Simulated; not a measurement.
# F5KRb2Bi, a composed functional: a self-consistent calculation at fixed positions

Program: an electronic-structure code (development build), plane waves with its own PAW datasets. The cell is a crystal's, with a point defect. It was generated, and needn't be a real material.

## Input

Lengths are in Å, energies in eV and positions fractional. Keys for the starting density, mixing and convergence are left out.

```yaml
crystal:
  lattice:
    - [-0.024655, 4.832411, 4.690064]
    - [4.923529, -0.093864, 4.759272]
    - [4.877238, 4.855328, -0.047572]
  atoms:
    - { symbol: F, position: [0.761001, 0.236037, 0.231568] }
    - { symbol: F, position: [0.235401, 0.760585, 0.233508] }
    - { symbol: F, position: [0.235323, 0.763268, 0.766407] }
    - { symbol: F, position: [0.240345, 0.230621, 0.764283] }
    - { symbol: F, position: [0.765234, 0.771754, 0.231782] }
    - { symbol: K, position: [0.511982, 0.502009, 0.492111] }
    - { symbol: Rb, position: [0.249512, 0.248235, 0.248534] }
    - { symbol: Rb, position: [0.754508, 0.752647, 0.748501] }
    - { symbol: Bi, position: [0.002135, 0.000289, 0.001006] }
kpoints:
  mp_grid: { grid: [3, 3, 3], shift: [0.5, 0.5, 0.5] }
magnetization:
  spin_polarized: false
scf:
  occupations: { method: fermi_dirac }
  lower_state_search: "off"
hamiltonian:
  pseudopotentials: { kind: paw }
  xc:
    exchange: { pbe: { weight: 1.0, kappa: 1.134, mu: 0.2616 } }
    correlation: pbe
basis:
  ecutwfc: 420
```

## Result

- Free energy: -24700.6405 eV per cell, -2744.5156 eV per atom (its zero depends on the PAW datasets)
- Energy extrapolated to zero smearing: -24700.5830 eV per cell
- Valence electrons: 77
- k-points at the start of the run: 14
- Spin: not polarised

Electrons near each atom are the smooth valence density's integral over a sphere (radii in Å: F 0.96, K 1.40, Rb 1.40, Bi 1.40). The spheres may overlap, only waves up to 11 Å⁻¹ are summed, and the values aren't ionic charges.

| Atom | Electrons |
|---|---|
| F 1 | 6.68 |
| F 2 | 6.68 |
| F 3 | 6.68 |
| F 4 | 6.70 |
| F 5 | 6.71 |
| K 6 | 7.88 |
| Rb 7 | 7.43 |
| Rb 8 | 7.43 |
| Bi 9 | 12.66 |

Long-wave Fourier components of the smooth valence density, as its integral over the cell times exp(-iG·r), in electrons:

| h k l | d, Å | Re | Im |
|---|---|---|---|
| 0 1 0 | 5.680 | 8.16 | 6.68 |
| 0 0 1 | 5.609 | 8.13 | -6.98 |
| 1 0 0 | 5.571 | 7.56 | -6.23 |
| 1 1 1 | 5.535 | 7.96 | -6.52 |
| 0 1 1 | 4.912 | 12.3 | 0.29 |
| 1 0 1 | 4.889 | 25.1 | -1.34 |
| 1 1 0 | 4.747 | 12.3 | 0.10 |
| 1 -1 0 | 3.491 | 18.8 | -1.63 |
| 0 1 -1 | 3.448 | 18.7 | 0.65 |
| 1 1 2 | 3.441 | 18.7 | -1.75 |
| 1 2 1 | 3.421 | 7.06 | -0.23 |
| 1 0 -1 | 3.406 | 6.84 | -0.77 |
| 2 1 1 | 3.366 | 18.2 | -1.59 |
| 1 -1 1 | 2.974 | 3.50 | 5.32 |

This state isn't known to be the ground state.
